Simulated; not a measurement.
# ZnAgCs2Br6, PBE: a self-consistent calculation at fixed positions

Program: an electronic-structure code (development build), plane waves with its own PAW datasets. The cell is a known structure type with other elements put in, then strained and with its atoms displaced. It was generated, and needn't be a real material.

## Input

Lengths are in Å, energies in eV and positions fractional. Keys for the starting density, mixing and convergence are left out.

```yaml
crystal:
  lattice:
    - [0.059524, 5.071867, 5.340404]
    - [5.472811, -0.109449, 5.509377]
    - [5.311309, 5.079337, 0.052053]
  atoms:
    - { symbol: Zn, position: [0.981693, 0.018842, 0.005948] }
    - { symbol: Ag, position: [0.535188, 0.481189, 0.494118] }
    - { symbol: Cs, position: [0.227044, 0.255087, 0.252451] }
    - { symbol: Cs, position: [0.748935, 0.74494, 0.758974] }
    - { symbol: Br, position: [0.232527, 0.760783, 0.266512] }
    - { symbol: Br, position: [0.254731, 0.724846, 0.756678] }
    - { symbol: Br, position: [0.742941, 0.23754, 0.75915] }
    - { symbol: Br, position: [0.76546, 0.25298, 0.213137] }
    - { symbol: Br, position: [0.26493, 0.261399, 0.746791] }
    - { symbol: Br, position: [0.743328, 0.737859, 0.239909] }
kpoints:
  mp_grid: { grid: [3, 3, 3], shift: [0.5, 0.0, 0.5] }
magnetization:
  spin_polarized: false
scf:
  occupations: { method: fermi_dirac }
  lower_state_search: "off"
hamiltonian:
  pseudopotentials: { kind: paw }
  xc: pbe
basis:
  ecutwfc: 420
```

## Result

- Free energy: -38959.7518 eV per cell, -3895.9752 eV per atom (its zero depends on the PAW datasets)
- Energy extrapolated to zero smearing: -38959.6820 eV per cell
- Valence electrons: 91
- k-points at the start of the run: 14
- Spin: not polarised

Electrons near each atom are the smooth valence density's integral over a sphere (radii in Å: Zn 1.40, Ag 1.40, Cs 1.40, Br 1.40). The spheres may overlap, only waves up to 11 Å⁻¹ are summed, and the values aren't ionic charges.

| Atom | Electrons |
|---|---|
| Zn 1 | 11.06 |
| Ag 2 | 18.09 |
| Cs 3 | 6.69 |
| Cs 4 | 6.69 |
| Br 5 | 6.09 |
| Br 6 | 6.06 |
| Br 7 | 6.19 |
| Br 8 | 6.15 |
| Br 9 | 6.07 |
| Br 10 | 6.10 |

Long-wave Fourier components of the smooth valence density, as its integral over the cell times exp(-iG·r), in electrons:

| h k l | d, Å | Re | Im |
|---|---|---|---|
| 0 1 0 | 6.279 | -7.69 | -3.28 |
| 1 1 1 | 6.105 | -9.38 | 0.62 |
| 0 0 1 | 6.035 | -4.41 | -0.83 |
| 1 0 0 | 6.024 | -4.98 | 4.92 |
| 1 1 0 | 5.394 | 25.2 | -1.45 |
| 0 1 1 | 5.358 | 24.9 | -0.73 |
| 1 0 1 | 5.129 | 24.6 | -2.12 |
| 1 2 1 | 3.881 | 24.7 | -1.92 |
| 0 1 -1 | 3.758 | 23.9 | 0.16 |
| 1 -1 0 | 3.740 | 23.1 | -1.71 |
| 1 0 -1 | 3.726 | 23.5 | 1.72 |
| 2 1 1 | 3.677 | 23.4 | -2.67 |
| 1 1 2 | 3.671 | 23.9 | -1.56 |
| 1 2 0 | 3.299 | -3.91 | -1.37 |

This state isn't known to be the ground state.
